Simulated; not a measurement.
# Pb3Li8, revPBE: a self-consistent calculation at fixed positions

Program: an electronic-structure code (development build), plane waves with its own PAW datasets. The cell is strained, with displaced atoms. It was generated, and needn't be a real material.

## Input

Lengths are in Å, energies in eV and positions fractional. Keys for the starting density, mixing and convergence are left out.

```yaml
crystal:
  lattice:
    - [4.631712, 0.039525, 0.011407]
    - [-2.281627, 3.977098, -0.113517]
    - [-2.278829, 1.032938, 10.267465]
  atoms:
    - { symbol: Pb, position: [0.017394, 0.990703, 0.007016] }
    - { symbol: Li, position: [0.225373, 0.700854, 0.808788] }
    - { symbol: Li, position: [0.733867, 0.244601, 0.207443] }
    - { symbol: Li, position: [0.329511, 0.614004, 0.09246] }
    - { symbol: Li, position: [0.637017, 0.377911, 0.892841] }
    - { symbol: Li, position: [0.100928, 0.908884, 0.288253] }
    - { symbol: Li, position: [0.963276, 0.103526, 0.721776] }
    - { symbol: Pb, position: [0.499573, 0.53354, 0.357071] }
    - { symbol: Pb, position: [0.582619, 0.462946, 0.649635] }
    - { symbol: Li, position: [0.21037, 0.783902, 0.574086] }
    - { symbol: Li, position: [0.784147, 0.189588, 0.440152] }
kpoints:
  mp_grid: { grid: [5, 5, 2], shift: [0.0, 0.0, 0.0] }
magnetization:
  spin_polarized: false
scf:
  occupations: { method: fermi_dirac, width: 0.0662 }
  lower_state_search: "off"
hamiltonian:
  pseudopotentials: { kind: paw }
  xc: revpbe
basis:
  ecutwfc: 420
```

## Result

- Free energy: -37395.9079 eV per cell, -3399.6280 eV per atom (its zero depends on the PAW datasets)
- Energy extrapolated to zero smearing: -37395.8771 eV per cell
- Valence electrons: 66
- k-points at the start of the run: 26
- Spin: not polarised

Electrons near each atom are the smooth valence density's integral over a sphere (radii in Å: Pb 1.40, Li 1.40). The spheres may overlap, only waves up to 11 Å⁻¹ are summed, and the values aren't ionic charges.

| Atom | Electrons |
|---|---|
| Pb 1 | 12.13 |
| Li 2 | 2.68 |
| Li 3 | 2.65 |
| Li 4 | 2.79 |
| Li 5 | 2.83 |
| Li 6 | 2.86 |
| Li 7 | 2.85 |
| Pb 8 | 12.22 |
| Pb 9 | 12.24 |
| Li 10 | 2.77 |
| Li 11 | 2.85 |

Long-wave Fourier components of the smooth valence density, as its integral over the cell times exp(-iG·r), in electrons:

| h k l | d, Å | Re | Im |
|---|---|---|---|
| 0 0 1 | 10.298 | -2.79 | 0.15 |
| 0 0 2 | 5.149 | 1.57 | -0.19 |
| 1 0 0 | 3.991 | -5.84 | 2.68 |
| 0 1 0 | 3.987 | -8.08 | 0.13 |
| 1 -1 -1 | 3.928 | -5.42 | 2.47 |
| 1 0 -1 | 3.927 | 18.6 | -5.20 |
| 1 -1 0 | 3.881 | 19.0 | -6.01 |
| 0 1 1 | 3.815 | 17.5 | -0.81 |
| 0 1 -1 | 3.627 | 13.3 | 2.17 |
| 1 0 1 | 3.545 | 13.6 | -2.91 |
| 1 -1 -2 | 3.490 | 7.66 | -0.94 |
| 0 0 3 | 3.433 | 21.2 | -1.89 |
| 1 0 -2 | 3.414 | 8.19 | 0.21 |
| 1 -1 1 | 3.393 | 5.96 | -0.27 |

This state isn't known to be the ground state.
